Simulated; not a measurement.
# Sn2O2Be2, a composed functional: a self-consistent calculation at fixed positions

Program: an electronic-structure code (development build), plane waves with its own PAW datasets. The cell is disordered. It was generated, and needn't be a real material.

## Input

Lengths are in Å, energies in eV and positions fractional. Keys for the starting density, mixing and convergence are left out.

```yaml
crystal:
  lattice:
    - [4.699866, -0.436917, -0.003706]
    - [-1.055184, 3.839198, 0.923282]
    - [-0.523383, 0.073556, 4.432273]
  atoms:
    - { symbol: Sn, position: [0.581109, 0.592764, 0.751216] }
    - { symbol: Sn, position: [0.378398, 0.136491, 0.367896] }
    - { symbol: O, position: [0.096674, 0.52752, 0.505898] }
    - { symbol: O, position: [0.532545, 0.00114, 0.969184] }
    - { symbol: Be, position: [0.950361, 0.347972, 0.110244] }
    - { symbol: Be, position: [0.094066, 0.992822, 0.88013] }
kpoints:
  mp_grid: { grid: [4, 5, 4], shift: [0.0, 0.0, 0.0] }
magnetization:
  spin_polarized: false
scf:
  occupations: { method: cold, width: 0.0557 }
  lower_state_search: "off"
hamiltonian:
  pseudopotentials: { kind: paw }
  xc:
    exchange: { pbe: { weight: 1.0, kappa: 0.857, mu: 0.151 } }
    correlation: lyp
basis:
  ecutwfc: 420
```

## Result

- Free energy: -13224.6774 eV per cell, -2204.1129 eV per atom (its zero depends on the PAW datasets)
- Energy extrapolated to zero smearing: -13224.6771 eV per cell
- Valence electrons: 44
- k-points at the start of the run: 42
- Spin: not polarised

Electrons near each atom are the smooth valence density's integral over a sphere (radii in Å: Sn 1.40, O 0.95, Be 1.31). The spheres may overlap, only waves up to 11 Å⁻¹ are summed, and the values aren't ionic charges.

| Atom | Electrons |
|---|---|
| Sn 1 | 12.46 |
| Sn 2 | 12.49 |
| O 3 | 5.54 |
| O 4 | 5.65 |
| Be 5 | 1.80 |
| Be 6 | 1.85 |

Long-wave Fourier components of the smooth valence density, as its integral over the cell times exp(-iG·r), in electrons:

| h k l | d, Å | Re | Im |
|---|---|---|---|
| 1 0 0 | 4.430 | -15.6 | -4.31 |
| 0 0 1 | 4.296 | -5.50 | 3.91 |
| 0 1 0 | 3.720 | -1.37 | -1.76 |
| 1 -1 0 | 3.458 | 0.59 | -5.50 |
| 0 1 1 | 3.233 | -4.51 | -6.76 |
| 1 0 -1 | 3.130 | 5.04 | 10.9 |
| 1 -1 -1 | 3.101 | 6.14 | -2.90 |
| 1 0 1 | 3.040 | -11.2 | 3.67 |
| 0 1 -1 | 2.522 | 12.6 | 10.9 |
| 1 1 0 | 2.478 | -10.2 | -2.19 |
| 1 -1 1 | 2.414 | -5.60 | 9.16 |
| 1 1 1 | 2.298 | 8.87 | 4.31 |
| 2 -1 0 | 2.254 | -8.36 | 8.20 |
| 2 0 0 | 2.215 | 7.95 | -3.79 |

This state isn't known to be the ground state.
